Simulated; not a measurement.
# Mn2P2, PBE +U: a self-consistent calculation at fixed positions

Program: an electronic-structure code (development build), plane waves with its own PAW datasets. The cell is a known structure type with other elements put in, at an estimated volume. It was generated, and needn't be a real material.

## Input

Lengths are in Å, energies in eV and positions fractional. Keys for the starting density, mixing and convergence are left out.

```yaml
crystal:
  lattice:
    - [5.03058559, 2.5152928, 2.5152928]
    - [2.5152928, 5.03058559, 2.5152928]
    - [2.5152928, 2.5152928, 5.03058559]
  atoms:
    - { symbol: Mn, position: [0.0, 0.0, 0.0], spin: 4.0 }
    - { symbol: Mn, position: [0.5, 0.5, 0.5], spin: 4.0 }
    - { symbol: P, position: [0.25, 0.25, 0.25] }
    - { symbol: P, position: [0.75, 0.75, 0.75] }
kpoints:
  mp_grid: { grid: [6, 6, 6], shift: [0.5, 0.5, 0.5] }
magnetization:
  spin_polarized: true
scf:
  occupations: { method: fermi_dirac, width: 0.0176 }
hamiltonian:
  pseudopotentials: { kind: paw }
  xc: pbe
  hubbard:
    projectors: all-electron-ortho-atomic
    sites: [{ species: Mn, l: d, u_eff: 2.12 }]
basis:
  ecutwfc: 420
```

## Result

- Free energy: -9307.8230 eV per cell, -2326.9557 eV per atom (its zero depends on the PAW datasets)
- Energy extrapolated to zero smearing: -9307.8222 eV per cell
- Valence electrons: 40
- k-points at the start of the run: 28
- Spin: collinear
- Total spin moment of the cell: about 7.9 μB

Electrons near each atom are the smooth valence density's integral over a sphere (radii in Å: Mn 1.40, P 1.39). The spheres may overlap, only waves up to 11 Å⁻¹ are summed, and the values aren't ionic charges. The spin moments are the program's own, from other spheres that don't overlap.

| Atom | Electrons | Spin moment, μB |
|---|---|---|
| Mn 1 | 14.28 | 3.86 |
| Mn 2 | 14.28 | 3.86 |
| P 3 | 4.66 | -0.15 |
| P 4 | 4.66 | -0.15 |

Long-wave Fourier components of the smooth valence density, as the integral over the cell of the density times exp(-iG·r), in electrons:

| h k l | d, Å | Re | Im |
|---|---|---|---|
| 2 2 2 | 2.904 | 16.9 | 0.00 |
| 1 0 1 | 2.904 | 16.9 | 0.00 |
| 1 1 0 | 2.904 | 16.9 | 0.00 |
| 0 1 1 | 2.904 | 16.9 | 0.00 |
| 2 1 1 | 2.515 | 20.5 | 0.00 |
| 1 1 2 | 2.515 | 20.5 | 0.00 |
| 1 2 1 | 2.515 | 20.5 | 0.00 |
| 3 2 3 | 1.779 | 13.3 | 0.00 |
| 3 3 2 | 1.779 | 13.3 | 0.00 |
| 2 3 3 | 1.779 | 13.3 | 0.00 |
| 0 1 -1 | 1.779 | 13.3 | 0.00 |
| 1 0 -1 | 1.779 | 13.3 | 0.00 |
| 1 -1 0 | 1.779 | 13.3 | 0.00 |
| 3 3 4 | 1.517 | 11.1 | 0.00 |

This state isn't known to be the ground state.
